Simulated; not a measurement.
# Zn2Tb2, PBE: a self-consistent calculation at fixed positions

Program: an electronic-structure code (development build), plane waves with its own PAW datasets. The cell matches entry 1541249 of the Crystallography Open Database, at 1.047 times its volume per atom.

## Input

Lengths are in Å, energies in eV and positions fractional. Keys for the starting density, mixing and convergence are left out.

```yaml
crystal:
  lattice:
    - [3.62488224, 0.0, 0.0]
    - [0.0, 7.24976449, 0.0]
    - [0.0, 0.0, 3.62488224]
  atoms:
    - { symbol: Zn, position: [0.5, 0.25, 0.5] }
    - { symbol: Zn, position: [0.5, 0.75, 0.5] }
    - { symbol: Tb, position: [0.0, 0.0, 0.0], spin: 6.0 }
    - { symbol: Tb, position: [0.0, 0.5, 0.0], spin: 6.0 }
kpoints:
  mp_grid: { grid: [5, 3, 5], shift: [0.5, 0.5, 0.5] }
magnetization:
  spin_polarized: true
scf:
  occupations: { method: fermi_dirac }
hamiltonian:
  pseudopotentials: { kind: paw }
  xc: pbe
basis:
  ecutwfc: 420
```

## Result

- Free energy: -26527.0020 eV per cell, -6631.7505 eV per atom (its zero depends on the PAW datasets)
- Energy extrapolated to zero smearing: -26526.7789 eV per cell
- Valence electrons: 62
- k-points at the start of the run: 38 (the crystal's symmetry wasn't imposed)
- Spin: collinear
- Total spin moment of the cell: about 12.1 μB

Electrons near each atom are the smooth valence density's integral over a sphere (radii in Å: Zn 1.40, Tb 1.40). The spheres may overlap, only waves up to 11 Å⁻¹ are summed, and the values aren't ionic charges. The spin moments are the program's own, from other spheres that don't overlap.

| Atom | Electrons | Spin moment, μB |
|---|---|---|
| Zn 1 | 11.19 | 0.01 |
| Zn 2 | 11.19 | 0.01 |
| Tb 3 | 16.82 | 5.88 |
| Tb 4 | 16.82 | 5.88 |

Long-wave Fourier components of the smooth valence density, as its integral over the cell times exp(-iG·r), in electrons:

| h k l | d, Å | Re | Im |
|---|---|---|---|
| 0 2 0 | 3.625 | 7.59 | 0.00 |
| 0 0 1 | 3.625 | 7.59 | 0.00 |
| 1 0 0 | 3.625 | 7.59 | 0.00 |
| 0 2 1 | 2.563 | 35.4 | 0.00 |
| 0 2 -1 | 2.563 | 35.4 | 0.00 |
| 1 2 0 | 2.563 | 35.4 | 0.00 |
| 1 -2 0 | 2.563 | 35.4 | 0.00 |
| 1 0 1 | 2.563 | 35.4 | 0.00 |
| 1 0 -1 | 2.563 | 35.4 | 0.00 |
| 1 2 1 | 2.093 | 3.31 | 0.00 |
| 1 2 -1 | 2.093 | 3.31 | 0.00 |
| 1 -2 1 | 2.093 | 3.31 | 0.00 |
| 1 -2 -1 | 2.093 | 3.31 | 0.00 |
| 0 4 0 | 1.812 | 25.0 | 0.00 |

This state isn't known to be the ground state. An open f shell has many self-consistent states, and a run often ends in a higher one.
